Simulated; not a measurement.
# Se2Pd2, r2SCAN: a self-consistent calculation at fixed positions

Program: an electronic-structure code (development build), plane waves with its own PAW datasets. The cell is a known structure type with other elements put in, at an estimated volume. It was generated, and needn't be a real material.

## Input

Lengths are in Å, energies in eV and positions fractional. Keys for the starting density, mixing and convergence are left out.

```yaml
crystal:
  lattice:
    - [1.83378282, 3.17620164, 0.0]
    - [-1.83378282, 3.17620164, 0.0]
    - [0.0, 0.0, 5.55661311]
  atoms:
    - { symbol: Se, position: [0.3333, 0.3334, 0.25] }
    - { symbol: Se, position: [0.6666, 0.6667, 0.75] }
    - { symbol: Pd, position: [0.0, 0.0, 0.0] }
    - { symbol: Pd, position: [0.0, 0.0, 0.5] }
kpoints:
  mp_grid: { grid: [6, 6, 3], shift: [0.0, 0.0, 0.0] }
magnetization:
  spin_polarized: false
scf:
  occupations: { method: fermi_dirac, width: 0.0306 }
  lower_state_search: "off"
hamiltonian:
  pseudopotentials: { kind: paw }
  xc: r2scan
basis:
  ecutwfc: 500
```

## Result

- Free energy: -24928.5010 eV per cell, -6232.1253 eV per atom (its zero depends on the PAW datasets)
- Energy extrapolated to zero smearing: -24928.4988 eV per cell
- Valence electrons: 68
- k-points at the start of the run: 26
- Spin: not polarised

Electrons near each atom are the smooth valence density's integral over a sphere (radii in Å: Se 1.40, Pd 1.40). The spheres may overlap, only waves up to 11 Å⁻¹ are summed, and the values aren't ionic charges.

| Atom | Electrons |
|---|---|
| Se 1 | 15.28 |
| Se 2 | 15.28 |
| Pd 3 | 17.61 |
| Pd 4 | 17.61 |

Long-wave Fourier components of the smooth valence density, as the integral over the cell of the density times exp(-iG·r), in electrons:

| h k l | d, Å | Re | Im |
|---|---|---|---|
| 0 1 0 | 3.176 | 13.1 | 0.00 |
| 1 0 0 | 3.176 | 13.1 | 0.00 |
| 1 1 0 | 3.176 | 13.1 | 0.00 |
| 0 0 2 | 2.778 | 1.31 | 0.00 |
| 0 1 1 | 2.757 | -17.8 | 0.01 |
| 0 1 -1 | 2.757 | 17.8 | -0.01 |
| 1 0 1 | 2.757 | -17.8 | -0.01 |
| 1 0 -1 | 2.757 | 17.8 | 0.01 |
| 1 1 1 | 2.757 | 17.8 | 0.00 |
| 1 1 -1 | 2.757 | -17.8 | 0.00 |
| 0 1 2 | 2.091 | 24.0 | 0.00 |
| 0 1 -2 | 2.091 | 24.0 | 0.00 |
| 1 0 2 | 2.091 | 24.0 | 0.00 |
| 1 0 -2 | 2.091 | 24.0 | 0.00 |

This state isn't known to be the ground state.
